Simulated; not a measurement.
# GeIrTb, PBE: a self-consistent calculation at fixed positions

Program: an electronic-structure code (development build), plane waves with its own PAW datasets. The cell is a known structure type with other elements put in, at an estimated volume. It was generated, and needn't be a real material.

## Input

Lengths are in Å, energies in eV and positions fractional. Keys for the starting density, mixing and convergence are left out.

```yaml
crystal:
  lattice:
    - [0.0, 3.049649, 3.049649]
    - [3.049649, 0.0, 3.049649]
    - [3.049649, 3.049649, 0.0]
  atoms:
    - { symbol: Ge, position: [0.0, 0.0, 0.0] }
    - { symbol: Ir, position: [0.25, 0.25, 0.25] }
    - { symbol: Tb, position: [0.5, 0.5, 0.5] }
kpoints:
  mp_grid: { grid: [5, 5, 5], shift: [0.0, 0.0, 0.0] }
magnetization:
  spin_polarized: false
scf:
  occupations: { method: fermi_dirac }
  lower_state_search: "off"
hamiltonian:
  pseudopotentials: { kind: paw }
  xc: pbe
basis:
  ecutwfc: 420
```

## Result

- Free energy: -26170.1619 eV per cell, -8723.3873 eV per atom (its zero depends on the PAW datasets)
- Energy extrapolated to zero smearing: -26169.8146 eV per cell
- Valence electrons: 50
- k-points at the start of the run: 10
- Spin: not polarised

Electrons near each atom are the smooth valence density's integral over a sphere (radii in Å: Ge 1.40, Ir 1.40, Tb 1.40). The spheres may overlap, only waves up to 11 Å⁻¹ are summed, and the values aren't ionic charges.

| Atom | Electrons |
|---|---|
| Ge 1 | 13.07 |
| Ir 2 | 16.37 |
| Tb 3 | 17.31 |

Long-wave Fourier components of the smooth valence density, as the integral over the cell of the density times exp(-iG·r), in electrons:

| h k l | d, Å | Re | Im |
|---|---|---|---|
| 0 0 1 | 3.521 | -2.55 | -11.5 |
| 0 1 0 | 3.521 | -2.55 | -11.5 |
| 1 0 0 | 3.521 | -2.55 | -11.5 |
| 1 1 1 | 3.521 | -2.55 | 11.5 |
| 0 1 1 | 3.050 | 11.4 | 0.00 |
| 1 0 1 | 3.050 | 11.4 | 0.00 |
| 1 1 0 | 3.050 | 11.4 | 0.00 |
| 0 1 -1 | 2.156 | 22.6 | 0.00 |
| 1 0 -1 | 2.156 | 22.6 | 0.00 |
| 1 1 2 | 2.156 | 22.6 | 0.00 |
| 1 -1 0 | 2.156 | 22.6 | 0.00 |
| 1 2 1 | 2.156 | 22.6 | 0.00 |
| 2 1 1 | 2.156 | 22.6 | 0.00 |
| 0 1 2 | 1.839 | 0.01 | 4.72 |

This state isn't known to be the ground state. Spin polarisation was switched off, and a magnetic state may lie much lower.
